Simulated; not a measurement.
# CsIO6H3, a composed functional: a self-consistent calculation at fixed positions

Program: an electronic-structure code (development build), plane waves with its own PAW datasets. The cell is a known structure type with other elements put in, then strained and with its atoms displaced. It was generated, and needn't be a real material.

## Input

Lengths are in Å, energies in eV and positions fractional. Keys for the starting density, mixing and convergence are left out.

```yaml
crystal:
  lattice:
    - [5.061002, -0.005239, -0.052692]
    - [2.45784, 5.052715, -0.052506]
    - [1.3258, 2.054451, 5.335657]
  atoms:
    - { symbol: Cs, position: [0.994343, 0.010817, 0.994307] }
    - { symbol: I, position: [0.526696, 0.518387, 0.494793] }
    - { symbol: O, position: [0.775755, 0.420612, 0.744595] }
    - { symbol: O, position: [0.54082, 0.895991, 0.312646] }
    - { symbol: O, position: [0.494573, 0.133774, 0.668059] }
    - { symbol: H, position: [0.686982, 0.129161, 0.698786] }
    - { symbol: O, position: [0.264016, 0.579856, 0.243638] }
    - { symbol: O, position: [0.871714, 0.340599, 0.280507] }
    - { symbol: H, position: [0.942832, 0.25984, 0.439917] }
    - { symbol: O, position: [0.173677, 0.678248, 0.697493] }
    - { symbol: H, position: [0.203268, 0.543859, 0.888372] }
kpoints:
  mp_grid: { grid: [4, 4, 4], shift: [0.0, 0.0, 0.0] }
magnetization:
  spin_polarized: false
scf:
  occupations: { method: fermi_dirac }
  lower_state_search: "off"
hamiltonian:
  pseudopotentials: { kind: paw }
  xc: { exchange: r2scan, correlation: pbe }
basis:
  ecutwfc: 500
```

## Result

- Free energy: -16658.4496 eV per cell, -1514.4045 eV per atom (its zero depends on the PAW datasets)
- Energy extrapolated to zero smearing: -16658.3886 eV per cell
- Valence electrons: 65
- k-points at the start of the run: 36
- Spin: not polarised

Electrons near each atom are the smooth valence density's integral over a sphere (radii in Å: Cs 1.40, I 1.40, O 0.95, H 0.66). The spheres may overlap, only waves up to 11 Å⁻¹ are summed, and the values aren't ionic charges.

| Atom | Electrons |
|---|---|
| Cs 1 | 6.88 |
| I 2 | 15.79 |
| O 3 | 5.76 |
| O 4 | 5.57 |
| O 5 | 5.77 |
| H 6 | 1.02 |
| O 7 | 5.60 |
| O 8 | 5.87 |
| H 9 | 1.19 |
| O 10 | 5.80 |
| H 11 | 0.83 |

Long-wave Fourier components of the smooth valence density, as its integral over the cell times exp(-iG·r), in electrons:

| h k l | d, Å | Re | Im |
|---|---|---|---|
| 0 0 1 | 5.360 | -15.6 | 0.06 |
| 0 1 0 | 4.728 | -14.3 | -0.20 |
| 1 0 0 | 4.548 | -10.7 | 2.84 |
| 0 1 1 | 4.402 | 17.6 | -0.28 |
| 1 1 0 | 4.199 | 17.5 | -2.67 |
| 1 1 1 | 4.093 | -10.6 | 4.78 |
| 1 0 1 | 3.553 | 16.4 | -2.20 |
| 1 0 -1 | 3.389 | 17.3 | -2.81 |
| 0 1 -1 | 3.051 | 8.36 | -0.73 |
| 1 1 -1 | 2.847 | 0.68 | 0.58 |
| 0 1 2 | 2.794 | -0.51 | 0.74 |
| 1 -1 0 | 2.780 | -7.37 | 2.04 |
| 1 2 1 | 2.778 | 2.67 | -1.62 |
| 1 1 2 | 2.749 | 16.3 | -3.00 |

This state isn't known to be the ground state.
